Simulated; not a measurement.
# Pb2CoTeO6, r2SCAN: a self-consistent calculation at fixed positions

Program: an electronic-structure code (development build), plane waves with its own PAW datasets. The cell is strained, with displaced atoms. It was generated, and needn't be a real material.

## Input

Lengths are in Å, energies in eV and positions fractional. Keys for the starting density, mixing and convergence are left out.

```yaml
crystal:
  lattice:
    - [-2.831807, 2.832085, 3.949685]
    - [2.8108, -2.836946, 3.938264]
    - [2.839293, 2.844432, -3.953123]
  atoms:
    - { symbol: Pb, position: [0.253071, 0.76094, 0.520471] }
    - { symbol: Pb, position: [0.749568, 0.245559, 0.491637] }
    - { symbol: Co, position: [0.974566, 0.965186, 0.993634] }
    - { symbol: Te, position: [0.513488, 0.505776, 0.028807] }
    - { symbol: O, position: [0.248606, 0.244578, 0.521156] }
    - { symbol: O, position: [0.252061, 0.717961, 0.979881] }
    - { symbol: O, position: [0.739513, 0.722415, 0.429415] }
    - { symbol: O, position: [0.741982, 0.25473, 0.98698] }
    - { symbol: O, position: [0.268781, 0.242787, 0.010474] }
    - { symbol: O, position: [0.747559, 0.709517, 0.990671] }
kpoints:
  mp_grid: { grid: [4, 4, 5], shift: [0.5, 0.0, 0.5] }
magnetization:
  spin_polarized: false
scf:
  occupations: { method: gaussian, width: 0.0209 }
  lower_state_search: "off"
hamiltonian:
  pseudopotentials: { kind: paw }
  xc: r2scan
basis:
  ecutwfc: 500
```

## Result

- Free energy: -39372.1934 eV per cell, -3937.2193 eV per atom (its zero depends on the PAW datasets)
- Energy extrapolated to zero smearing: -39372.1931 eV per cell
- Valence electrons: 97
- k-points at the start of the run: 40
- Spin: not polarised

Electrons near each atom are the smooth valence density's integral over a sphere (radii in Å: Pb 1.40, Co 1.39, Te 1.40, O 0.95). The spheres may overlap, only waves up to 11 Å⁻¹ are summed, and the values aren't ionic charges.

| Atom | Electrons |
|---|---|
| Pb 1 | 11.74 |
| Pb 2 | 11.75 |
| Co 3 | 16.54 |
| Te 4 | 16.20 |
| O 5 | 5.68 |
| O 6 | 5.77 |
| O 7 | 6.07 |
| O 8 | 5.76 |
| O 9 | 5.74 |
| O 10 | 5.83 |

Long-wave Fourier components of the smooth valence density, as its integral over the cell times exp(-iG·r), in electrons:

| h k l | d, Å | Re | Im |
|---|---|---|---|
| 0 1 -1 | 4.610 | -0.46 | 0.98 |
| 1 0 0 | 4.605 | 0.83 | 3.29 |
| 1 0 -1 | 4.605 | -2.45 | 1.00 |
| 0 1 0 | 4.582 | 0.13 | 3.12 |
| 0 0 1 | 4.010 | 17.1 | -1.25 |
| 1 -1 0 | 3.999 | 16.5 | -3.63 |
| 1 1 -1 | 3.944 | 15.7 | 3.94 |
| 1 -1 1 | 2.838 | 26.0 | -5.45 |
| 1 -1 -1 | 2.825 | 26.5 | 2.21 |
| 1 1 -2 | 2.818 | 26.2 | 5.80 |
| 2 0 -1 | 2.812 | 25.3 | 4.49 |
| 1 1 0 | 2.805 | 25.1 | 1.88 |
| 0 2 -1 | 2.804 | 25.5 | 2.91 |
| 0 1 -2 | 2.419 | 5.58 | -1.57 |

This state isn't known to be the ground state.
